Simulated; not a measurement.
# Cu2Al2O4, PBE +U: a self-consistent calculation at fixed positions

Program: an electronic-structure code (development build), plane waves with its own PAW datasets. The cell matches entry 1531583 of the Crystallography Open Database, at 1.048 times its volume per atom.

## Input

Lengths are in Å, energies in eV and positions fractional. Keys for the starting density, mixing and convergence are left out.

```yaml
crystal:
  lattice:
    - [2.86301489, 0.0, 0.0]
    - [-1.43150745, 2.47944808, 0.0]
    - [0.0, 0.0, 11.44870805]
  atoms:
    - { symbol: Cu, position: [0.3333, 0.6667, 0.25] }
    - { symbol: Cu, position: [0.6666, 0.3333, 0.75] }
    - { symbol: Al, position: [0.0, 0.0, 0.0] }
    - { symbol: Al, position: [0.0, 0.0, 0.5] }
    - { symbol: O, position: [0.3333, 0.6667, 0.0843] }
    - { symbol: O, position: [0.6666, 0.3333, 0.5843] }
    - { symbol: O, position: [0.3333, 0.6667, 0.4157] }
    - { symbol: O, position: [0.6667, 0.3334, 0.9157] }
kpoints:
  mp_grid: { grid: [7, 7, 2], shift: [0.0, 0.0, 0.5] }
magnetization:
  spin_polarized: false
scf:
  occupations: { method: fermi_dirac }
hamiltonian:
  pseudopotentials: { kind: paw }
  xc: pbe
  hubbard:
    projectors: all-electron-ortho-atomic
    sites: [{ species: Cu, l: d, u_eff: 3.76 }]
basis:
  ecutwfc: 420
```

## Result

- Free energy: -16600.6149 eV per cell, -2075.0769 eV per atom (its zero depends on the PAW datasets)
- Energy extrapolated to zero smearing: -16600.6149 eV per cell
- Valence electrons: 68
- k-points at the start of the run: 49
- Spin: not polarised

Electrons near each atom are the smooth valence density's integral over a sphere (radii in Å: Cu 1.40, Al 1.40, O 0.95). The spheres may overlap, only waves up to 11 Å⁻¹ are summed, and the values aren't ionic charges.

| Atom | Electrons |
|---|---|
| Cu 1 | 18.80 |
| Cu 2 | 18.80 |
| Al 3 | 3.87 |
| Al 4 | 3.87 |
| O 5 | 5.85 |
| O 6 | 5.85 |
| O 7 | 5.85 |
| O 8 | 5.85 |

Eigenvalues of the Hubbard occupation matrices (for one spin):

- Cu 1 3d: 0.89 0.99 0.99 1.00 1.00
- Cu 2 3d: 0.89 0.99 0.99 1.00 1.00

Long-wave Fourier components of the smooth valence density, as its integral over the cell times exp(-iG·r), in electrons:

| h k l | d, Å | Re | Im |
|---|---|---|---|
| 0 0 2 | 5.724 | -20.3 | 0.00 |
| 0 0 4 | 2.862 | 20.3 | 0.00 |
| 0 1 0 | 2.479 | -20.7 | 0.00 |
| 1 -1 0 | 2.479 | -20.7 | -0.01 |
| 1 0 0 | 2.479 | -20.7 | -0.01 |
| 0 1 1 | 2.423 | 29.2 | 0.00 |
| 0 1 -1 | 2.423 | -29.2 | 0.00 |
| 1 -1 1 | 2.423 | 29.2 | 0.01 |
| 1 -1 -1 | 2.423 | -29.2 | -0.01 |
| 1 0 1 | 2.423 | -29.2 | -0.01 |
| 1 0 -1 | 2.423 | 29.2 | 0.01 |
| 0 1 2 | 2.275 | 9.05 | 0.00 |
| 0 1 -2 | 2.275 | 9.06 | 0.00 |
| 1 -1 2 | 2.275 | 9.06 | 0.00 |

This state isn't known to be the ground state.
